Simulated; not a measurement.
# Sr2O2Hg, PBE with spin-orbit coupling: a self-consistent calculation at fixed positions

Program: an electronic-structure code (development build), plane waves with its own PAW datasets. The cell is a known structure type with other elements put in, at an estimated volume. It was generated, and needn't be a real material.

## Input

Lengths are in Å, energies in eV and positions fractional. Keys for the starting density, mixing and convergence are left out.

```yaml
crystal:
  lattice:
    - [0.0, 3.680985, 0.0]
    - [3.680985, 0.0, 0.0]
    - [1.840493, 1.840493, -7.172151]
  atoms:
    - { symbol: Sr, position: [0.325, 0.325, 0.35] }
    - { symbol: Sr, position: [0.675, 0.675, 0.65] }
    - { symbol: O, position: [0.148, 0.148, 0.704] }
    - { symbol: O, position: [0.852, 0.852, 0.296] }
    - { symbol: Hg, position: [0.0, 0.0, 0.0] }
kpoints:
  mp_grid: { grid: [5, 5, 3], shift: [0.5, 0.5, 0.0] }
magnetization:
  noncollinear: true
  spin_orbit: true
scf:
  occupations: { method: fermi_dirac }
hamiltonian:
  pseudopotentials: { kind: paw_fr }
  xc: pbe
basis:
  ecutwfc: 420
```

## Result

- Free energy: -22080.9794 eV per cell, -4416.1959 eV per atom (its zero depends on the PAW datasets)
- Energy extrapolated to zero smearing: -22080.9476 eV per cell
- Valence electrons: 52
- k-points at the start of the run: 24
- Spin: spinor wavefunctions, with every site's spin moment under 0.01 μB

Electrons near each atom are the smooth valence density's integral over a sphere (radii in Å: Sr 1.40, O 0.95, Hg 1.40). The spheres may overlap, only waves up to 11 Å⁻¹ are summed, and the values aren't ionic charges.

| Atom | Electrons |
|---|---|
| Sr 1 | 8.14 |
| Sr 2 | 8.14 |
| O 3 | 5.62 |
| O 4 | 5.62 |
| Hg 5 | 18.65 |

Long-wave Fourier components of the smooth valence density, as its integral over the cell times exp(-iG·r), in electrons:

| h k l | d, Å | Re | Im |
|---|---|---|---|
| 0 0 1 | 7.172 | 5.16 | 0.00 |
| 0 0 2 | 3.586 | 2.52 | 0.00 |
| 0 1 1 | 3.566 | 15.0 | 0.00 |
| 0 1 0 | 3.566 | 15.0 | 0.00 |
| 1 0 0 | 3.566 | 15.0 | 0.00 |
| 1 0 1 | 3.566 | 15.0 | 0.00 |
| 0 1 2 | 2.917 | 12.6 | 0.00 |
| 1 0 2 | 2.917 | 12.6 | 0.00 |
| 1 0 -1 | 2.917 | 12.6 | 0.00 |
| 0 1 -1 | 2.917 | 12.6 | 0.00 |
| 1 1 1 | 2.603 | 26.7 | 0.00 |
| 1 -1 0 | 2.603 | 26.7 | 0.00 |
| 1 1 0 | 2.447 | 3.78 | 0.00 |
| 1 1 2 | 2.447 | 3.78 | 0.00 |

This state isn't known to be the ground state.
